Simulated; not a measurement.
# CrO8P2Rb, a composed functional: a self-consistent calculation at fixed positions

Program: an electronic-structure code (development build), plane waves with its own PAW datasets. The cell is a known structure type with other elements put in, at an estimated volume. It was generated, and needn't be a real material.

## Input

Lengths are in Å, energies in eV and positions fractional. Keys for the starting density, mixing and convergence are left out.

```yaml
crystal:
  lattice:
    - [4.25202894, 2.56081426, 0.0]
    - [4.25202894, -2.56081426, 0.0]
    - [0.48474337, 0.0, -8.64324227]
  atoms:
    - { symbol: Cr, position: [0.0, 0.0, 0.5] }
    - { symbol: O, position: [0.7888, 0.7888, 0.5811] }
    - { symbol: O, position: [0.2112, 0.2112, 0.4189] }
    - { symbol: O, position: [0.6787, 0.6787, 0.851] }
    - { symbol: O, position: [0.3213, 0.3213, 0.149] }
    - { symbol: O, position: [0.3119, 0.7859, 0.6478] }
    - { symbol: O, position: [0.2141, 0.6881, 0.3522] }
    - { symbol: O, position: [0.6881, 0.2141, 0.3522] }
    - { symbol: O, position: [0.7859, 0.3119, 0.6478] }
    - { symbol: P, position: [0.6436, 0.6436, 0.6925] }
    - { symbol: P, position: [0.3564, 0.3564, 0.3075] }
    - { symbol: Rb, position: [0.0, 0.0, 0.0] }
kpoints:
  mp_grid: { grid: [4, 4, 2], shift: [0.0, 0.0, 0.5] }
magnetization:
  spin_polarized: false
scf:
  occupations: { method: fermi_dirac }
  lower_state_search: "off"
hamiltonian:
  pseudopotentials: { kind: paw }
  xc: { exchange: slater, correlation: lyp }
basis:
  ecutwfc: 420
```

## Result

- Free energy: -12238.3047 eV per cell, -1019.8587 eV per atom (its zero depends on the PAW datasets)
- Energy extrapolated to zero smearing: -12238.2364 eV per cell
- Valence electrons: 81
- k-points at the start of the run: 10
- Spin: not polarised

Electrons near each atom are the smooth valence density's integral over a sphere (radii in Å: Cr 1.40, O 0.95, P 1.39, Rb 1.40). The spheres may overlap, only waves up to 11 Å⁻¹ are summed, and the values aren't ionic charges.

| Atom | Electrons |
|---|---|
| Cr 1 | 14.46 |
| O 2 | 5.84 |
| O 3 | 5.84 |
| O 4 | 5.90 |
| O 5 | 5.90 |
| O 6 | 5.85 |
| O 7 | 5.85 |
| O 8 | 5.85 |
| O 9 | 5.85 |
| P 10 | 10.69 |
| P 11 | 10.69 |
| Rb 12 | 7.39 |

Long-wave Fourier components of the smooth valence density, as its integral over the cell times exp(-iG·r), in electrons:

| h k l | d, Å | Re | Im |
|---|---|---|---|
| 0 0 1 | 8.643 | -25.2 | 0.00 |
| 0 1 0 | 4.386 | 9.85 | 0.00 |
| 1 0 0 | 4.386 | 9.85 | 0.00 |
| 0 0 2 | 4.322 | 9.21 | 0.00 |
| 1 1 0 | 4.245 | 16.7 | 0.00 |
| 0 1 1 | 3.957 | -24.1 | 0.00 |
| 1 0 1 | 3.957 | -24.1 | 0.00 |
| 1 1 1 | 3.898 | 7.26 | 0.00 |
| 0 1 -1 | 3.866 | 8.26 | 0.00 |
| 1 0 -1 | 3.866 | 8.26 | 0.00 |
| 1 1 -1 | 3.729 | -27.8 | 0.00 |
| 0 1 2 | 3.124 | 19.6 | 0.00 |
| 1 0 2 | 3.124 | 19.6 | 0.00 |
| 1 1 2 | 3.117 | 5.88 | 0.00 |

This state isn't known to be the ground state.
